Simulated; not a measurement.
# Mn2S4K4, PBE: a self-consistent calculation at fixed positions

Program: an electronic-structure code (development build), plane waves with its own PAW datasets. The cell is strained, with displaced atoms. It was generated, and needn't be a real material.

## Input

Lengths are in Å, energies in eV and positions fractional. Keys for the starting density, mixing and convergence are left out.

```yaml
crystal:
  lattice:
    - [0.083257, 0.010735, 6.365672]
    - [6.790223, -0.066165, 0.093403]
    - [3.293179, 6.410235, -3.125157]
  atoms:
    - { symbol: Mn, position: [0.247473, 0.999379, 0.02337] }
    - { symbol: Mn, position: [0.743146, 0.966905, 0.005728] }
    - { symbol: S, position: [0.924984, 0.281848, 0.775189] }
    - { symbol: S, position: [0.081353, 0.692812, 0.207845] }
    - { symbol: S, position: [0.614811, 0.089319, 0.183434] }
    - { symbol: S, position: [0.444241, 0.911434, 0.794737] }
    - { symbol: K, position: [0.128824, 0.153367, 0.300025] }
    - { symbol: K, position: [0.843517, 0.780223, 0.709677] }
    - { symbol: K, position: [0.351557, 0.4832, 0.663014] }
    - { symbol: K, position: [0.658891, 0.517305, 0.280253] }
kpoints:
  mp_grid: { grid: [3, 3, 3], shift: [0.0, 0.5, 0.0] }
magnetization:
  spin_polarized: false
scf:
  occupations: { method: fermi_dirac }
  lower_state_search: "off"
hamiltonian:
  pseudopotentials: { kind: paw }
  xc: pbe
basis:
  ecutwfc: 420
```

## Result

- Free energy: -17562.4885 eV per cell, -1756.2488 eV per atom (its zero depends on the PAW datasets)
- Energy extrapolated to zero smearing: -17562.2930 eV per cell
- Valence electrons: 90
- k-points at the start of the run: 14
- Spin: not polarised

Electrons near each atom are the smooth valence density's integral over a sphere (radii in Å: Mn 1.40, S 1.32, K 1.40). The spheres may overlap, only waves up to 11 Å⁻¹ are summed, and the values aren't ionic charges.

| Atom | Electrons |
|---|---|
| Mn 1 | 14.26 |
| Mn 2 | 14.67 |
| S 3 | 5.27 |
| S 4 | 5.33 |
| S 5 | 5.35 |
| S 6 | 5.37 |
| K 7 | 7.85 |
| K 8 | 7.84 |
| K 9 | 7.84 |
| K 10 | 7.85 |

Long-wave Fourier components of the smooth valence density, as its integral over the cell times exp(-iG·r), in electrons:

| h k l | d, Å | Re | Im |
|---|---|---|---|
| 0 0 1 | 6.448 | 23.3 | -2.94 |
| 0 1 0 | 6.054 | 23.4 | 3.79 |
| 0 1 1 | 5.959 | 25.5 | 0.02 |
| 1 0 0 | 5.715 | 0.81 | 2.45 |
| 1 0 -1 | 5.698 | 0.41 | 4.28 |
| 1 1 0 | 4.706 | -4.79 | -1.68 |
| 1 -1 -1 | 4.581 | 4.85 | -0.62 |
| 1 1 -1 | 3.820 | 3.56 | 3.61 |
| 1 1 1 | 3.782 | -11.7 | -3.91 |
| 1 -1 0 | 3.763 | 9.05 | 0.06 |
| 1 -1 -2 | 3.707 | -2.37 | 2.38 |
| 0 1 -1 | 3.663 | 32.7 | 5.61 |
| 0 1 2 | 3.600 | 28.8 | 1.08 |
| 1 0 1 | 3.568 | -1.78 | 0.88 |

This state isn't known to be the ground state.
